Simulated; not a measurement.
# PdI2Cs2Br4, PBE: a self-consistent calculation at fixed positions

Program: an electronic-structure code (development build), plane waves with its own PAW datasets. The cell is strained, with displaced atoms. It was generated, and needn't be a real material.

## Input

Lengths are in Å, energies in eV and positions fractional. Keys for the starting density, mixing and convergence are left out.

```yaml
crystal:
  lattice:
    - [-4.443542, 4.061419, 4.692084]
    - [4.265692, -4.112946, 4.574044]
    - [4.384402, 4.053806, -4.740233]
  atoms:
    - { symbol: Pd, position: [0.001709, 0.99863, 0.999064] }
    - { symbol: I, position: [0.341218, 0.33746, 0.993301] }
    - { symbol: I, position: [0.652209, 0.647349, 0.003932] }
    - { symbol: Cs, position: [0.751975, 0.253243, 0.515168] }
    - { symbol: Cs, position: [0.242657, 0.747844, 0.49112] }
    - { symbol: Br, position: [0.197396, 0.204945, 0.406935] }
    - { symbol: Br, position: [0.206387, 0.798828, 0.000942] }
    - { symbol: Br, position: [0.800077, 0.809548, 0.600788] }
    - { symbol: Br, position: [0.804868, 0.212546, 0.00556] }
kpoints:
  mp_grid: { grid: [3, 3, 3], shift: [0.5, 0.0, 0.5] }
magnetization:
  spin_polarized: false
scf:
  occupations: { method: fermi_dirac }
  lower_state_search: "off"
hamiltonian:
  pseudopotentials: { kind: paw }
  xc: pbe
basis:
  ecutwfc: 420
```

## Result

- Free energy: -44481.3343 eV per cell, -4942.3705 eV per atom (its zero depends on the PAW datasets)
- Energy extrapolated to zero smearing: -44481.3322 eV per cell
- Valence electrons: 98
- k-points at the start of the run: 14
- Spin: not polarised

Electrons near each atom are the smooth valence density's integral over a sphere (radii in Å: Pd 1.40, I 1.40, Cs 1.40, Br 1.40). The spheres may overlap, only waves up to 11 Å⁻¹ are summed, and the values aren't ionic charges.

| Atom | Electrons |
|---|---|
| Pd 1 | 17.42 |
| I 2 | 15.00 |
| I 3 | 15.01 |
| Cs 4 | 6.68 |
| Cs 5 | 6.68 |
| Br 6 | 6.13 |
| Br 7 | 6.12 |
| Br 8 | 6.16 |
| Br 9 | 6.10 |

Long-wave Fourier components of the smooth valence density, as its integral over the cell times exp(-iG·r), in electrons:

| h k l | d, Å | Re | Im |
|---|---|---|---|
| 1 0 -1 | 6.444 | 5.97 | -0.39 |
| 0 1 0 | 6.201 | 6.00 | -0.95 |
| 0 1 -1 | 6.139 | 4.23 | -0.76 |
| 1 0 0 | 6.067 | 6.97 | -0.60 |
| 1 -1 0 | 5.959 | 33.9 | -0.76 |
| 0 0 1 | 5.874 | 34.0 | 0.59 |
| 1 1 -1 | 4.630 | 14.2 | -1.65 |
| 1 -1 -1 | 4.322 | 34.7 | -1.61 |
| 1 -1 1 | 4.057 | 33.7 | -0.71 |
| 1 1 -2 | 3.700 | 15.6 | -0.42 |
| 2 0 -1 | 3.688 | 14.9 | 0.45 |
| 0 2 -1 | 3.625 | 14.6 | -0.60 |
| 2 -1 -1 | 3.582 | -4.38 | 0.00 |
| 1 1 0 | 3.576 | 14.0 | -0.81 |

This state isn't known to be the ground state.
